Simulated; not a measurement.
# EuCuPb3, PBE: a self-consistent calculation at fixed positions

Program: an electronic-structure code (development build), plane waves with its own PAW datasets. The cell is a known structure type with other elements put in, then strained and with its atoms displaced. It was generated, and needn't be a real material.

## Input

Lengths are in Å, energies in eV and positions fractional. Keys for the starting density, mixing and convergence are left out.

```yaml
crystal:
  lattice:
    - [-0.091192, 4.645213, -0.104295]
    - [4.989083, -0.091192, 0.019294]
    - [2.424731, 2.407901, -6.115703]
  atoms:
    - { symbol: Eu, position: [0.142012, 0.143197, 0.725825] }
    - { symbol: Cu, position: [0.530037, 0.529132, 0.968045] }
    - { symbol: Pb, position: [0.890004, 0.376258, 0.226352] }
    - { symbol: Pb, position: [0.388448, 0.884238, 0.231368] }
    - { symbol: Pb, position: [0.767523, 0.745405, 0.492558] }
kpoints:
  mp_grid: { grid: [4, 4, 3], shift: [0.0, 0.0, 0.5] }
magnetization:
  spin_polarized: true
scf:
  occupations: { method: fermi_dirac, width: 0.0369 }
hamiltonian:
  pseudopotentials: { kind: paw }
  xc: pbe
basis:
  ecutwfc: 420
```

## Result

- Free energy: -51110.3630 eV per cell, -10222.0726 eV per atom (its zero depends on the PAW datasets)
- Energy extrapolated to zero smearing: -51110.3524 eV per cell
- Valence electrons: 78
- k-points at the start of the run: 26
- Spin: collinear
- Total spin moment of the cell: about 7.3 μB

Electrons near each atom are the smooth valence density's integral over a sphere (radii in Å: Eu 1.40, Cu 1.40, Pb 1.40). The spheres may overlap, only waves up to 11 Å⁻¹ are summed, and the values aren't ionic charges. The spin moments are the program's own, from other spheres that don't overlap.

| Atom | Electrons | Spin moment, μB |
|---|---|---|
| Eu 1 | 14.75 | 6.98 |
| Cu 2 | 18.30 | 0.01 |
| Pb 3 | 12.10 | 0.02 |
| Pb 4 | 12.16 | 0.01 |
| Pb 5 | 12.22 | 0.01 |

Long-wave Fourier components of the smooth valence density, as its integral over the cell times exp(-iG·r), in electrons:

| h k l | d, Å | Re | Im |
|---|---|---|---|
| 0 0 1 | 6.069 | 6.55 | -6.16 |
| 0 1 0 | 4.623 | -8.54 | 3.07 |
| 0 1 1 | 4.602 | -7.87 | -1.95 |
| 1 0 1 | 4.398 | -8.71 | -0.92 |
| 1 0 0 | 4.272 | -7.36 | 3.36 |
| 1 -1 0 | 3.462 | 17.7 | -0.22 |
| 1 1 1 | 3.335 | 17.2 | -3.78 |
| 0 1 -1 | 3.152 | -22.6 | -7.22 |
| 0 1 2 | 3.132 | -24.5 | 10.7 |
| 1 0 2 | 3.118 | -22.4 | 10.0 |
| 1 -1 1 | 3.057 | 4.05 | 28.5 |
| 0 0 2 | 3.034 | -2.92 | -0.46 |
| 1 0 -1 | 2.985 | -22.7 | -6.57 |
| 1 -1 -1 | 2.960 | 2.74 | -25.6 |

This state isn't known to be the ground state.
